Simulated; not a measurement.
# Cr2Ag2Se2, LDA +U: a self-consistent calculation at fixed positions

Program: an electronic-structure code (development build), plane waves with its own PAW datasets. The cell is a known structure type with other elements put in, at an estimated volume. It was generated, and needn't be a real material.

## Input

Lengths are in Å, energies in eV and positions fractional. Keys for the starting density, mixing and convergence are left out.

```yaml
crystal:
  lattice:
    - [4.128434, 0.0, 0.0]
    - [0.0, 4.093234, 0.0]
    - [0.0, 0.0, 6.346021]
  atoms:
    - { symbol: Cr, position: [0.25, 0.75, 0.105], spin: -1.26 }
    - { symbol: Cr, position: [0.75, 0.25, 0.895], spin: -1.26 }
    - { symbol: Ag, position: [0.25, 0.25, 0.449], spin: 0.6 }
    - { symbol: Ag, position: [0.75, 0.75, 0.551], spin: 0.6 }
    - { symbol: Se, position: [0.25, 0.25, 0.873], spin: 0.6 }
    - { symbol: Se, position: [0.75, 0.75, 0.127], spin: 0.6 }
kpoints:
  mp_grid: { grid: [4, 5, 3], shift: [0.5, 0.0, 0.0] }
magnetization:
  spin_polarized: true
scf:
  occupations: { method: fermi_dirac, width: 0.025 }
hamiltonian:
  pseudopotentials: { kind: paw }
  xc: lda
  hubbard:
    projectors: all-electron-ortho-atomic
    sites:
      - { species: Cr, l: d, u_eff: 3.4 }
      - { species: Se, l: p, u_eff: 0.0 }
    v: [{ species: [Cr, Se], l: [d, p], v: 0.75, r_cut: 2.483 }]
basis:
  ecutwfc: 420
```

## Result

- Free energy: -32320.4421 eV per cell, -5386.7403 eV per atom (its zero depends on the PAW datasets)
- Valence electrons: 98
- Spin: collinear
- Total spin moment of the cell: about -6.8 μB

Electrons near each atom are the smooth valence density's integral over a sphere (radii in Å: Cr 1.40, Ag 1.40, Se 1.40). The spheres may overlap, only waves up to 11 Å⁻¹ are summed, and the values aren't ionic charges. The spin moments are the program's own, from other spheres that don't overlap.

| Atom | Electrons | Spin moment, μB |
|---|---|---|
| Cr 1 | 14.15 | -2.78 |
| Cr 2 | 14.15 | -2.78 |
| Ag 3 | 17.99 | 0.02 |
| Ag 4 | 17.99 | 0.02 |
| Se 5 | 15.79 | 0.09 |
| Se 6 | 15.79 | 0.09 |

Long-wave Fourier components of the smooth valence density, as its integral over the cell times exp(-iG·r), in electrons:

| h k l | d, Å | Re | Im |
|---|---|---|---|
| 0 0 1 | 6.346 | 7.48 | 0.00 |
| 1 0 1 | 3.461 | -4.40 | 0.00 |
| 1 0 -1 | 3.461 | 4.40 | 0.00 |
| 0 1 1 | 3.440 | 20.7 | 0.00 |
| 0 1 -1 | 3.440 | -20.7 | 0.00 |
| 0 0 2 | 3.173 | 25.4 | 0.00 |
| 1 1 0 | 2.907 | -27.5 | 0.00 |
| 1 -1 0 | 2.907 | 27.5 | 0.00 |
| 1 1 1 | 2.643 | 21.3 | 0.00 |
| 1 1 -1 | 2.643 | 21.3 | 0.00 |
| 1 -1 1 | 2.643 | -21.3 | 0.00 |
| 1 -1 -1 | 2.643 | -21.3 | 0.00 |
| 1 0 2 | 2.516 | 16.1 | 0.00 |
| 1 0 -2 | 2.516 | -16.1 | 0.00 |

This state isn't known to be the ground state.
